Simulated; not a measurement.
# In4Se4, Hartree-Fock: a self-consistent calculation at fixed positions

Program: an electronic-structure code (development build), plane waves with its own PAW datasets. The cell is a known structure type with other elements put in, then strained and with its atoms displaced. It was generated, and needn't be a real material.

## Input

Lengths are in Å, energies in eV and positions fractional. Keys for the starting density, mixing and convergence are left out.

```yaml
crystal:
  lattice:
    - [4.708204, -0.040236, 0.037228]
    - [-0.096395, 11.44693, -0.191414]
    - [0.03302, -0.070868, 4.210807]
  atoms:
    - { symbol: In, position: [0.098704, 0.116284, 0.248225] }
    - { symbol: In, position: [0.90782, 0.856485, 0.765174] }
    - { symbol: In, position: [0.654055, 0.371725, 0.810623] }
    - { symbol: In, position: [0.384107, 0.625781, 0.225163] }
    - { symbol: Se, position: [0.504027, 0.83992, 0.268028] }
    - { symbol: Se, position: [0.492203, 0.15079, 0.764333] }
    - { symbol: Se, position: [0.955296, 0.65556, 0.763786] }
    - { symbol: Se, position: [0.031025, 0.347658, 0.240769] }
kpoints:
  mp_grid: { grid: [3, 1, 3], shift: [0, 0, 0] }
magnetization:
  spin_polarized: false
scf:
  occupations: { method: fermi_dirac }
hamiltonian:
  pseudopotentials: { kind: paw }
  xc: hf
basis:
  ecutwfc: 420
```

## Result

The hybrid ran on the mesh above. Its free energy and density were then corrected to a 4×2×4 mesh, by adding the change that a PBE run showed between the two meshes.

- Free energy: -43877.2385 eV per cell, -5484.6548 eV per atom (its zero depends on the PAW datasets)
- Valence electrons: 116
- k-points at the start of the run: 5
- Spin: not polarised

Electrons near each atom are the smooth valence density's integral over a sphere (radii in Å: In 1.40, Se 1.40). The spheres may overlap, only waves up to 11 Å⁻¹ are summed, and the values aren't ionic charges.

| Atom | Electrons |
|---|---|
| In 1 | 11.16 |
| In 2 | 11.26 |
| In 3 | 11.15 |
| In 4 | 11.22 |
| Se 5 | 15.12 |
| Se 6 | 15.05 |
| Se 7 | 15.23 |
| Se 8 | 15.09 |

Long-wave Fourier components of the smooth valence density, as its integral over the cell times exp(-iG·r), in electrons:

| h k l | d, Å | Re | Im |
|---|---|---|---|
| 0 1 0 | 11.441 | -0.62 | 1.99 |
| 0 2 0 | 5.720 | -22.5 | -0.77 |
| 1 0 0 | 4.707 | 2.56 | 2.05 |
| 1 -1 0 | 4.379 | -6.05 | -2.01 |
| 1 1 0 | 4.328 | -13.1 | -3.23 |
| 0 0 1 | 4.209 | 7.75 | -0.82 |
| 0 1 -1 | 3.993 | -3.30 | -2.86 |
| 0 1 1 | 3.908 | -4.46 | -2.44 |
| 0 3 0 | 3.814 | -0.24 | -6.03 |
| 1 -2 0 | 3.665 | 18.0 | -4.87 |
| 1 2 0 | 3.606 | -17.8 | 0.18 |
| 0 2 -1 | 3.445 | -12.3 | 2.33 |
| 0 2 1 | 3.337 | 11.3 | -2.42 |
| 1 0 1 | 3.162 | -24.3 | 3.54 |

This state isn't known to be the ground state.
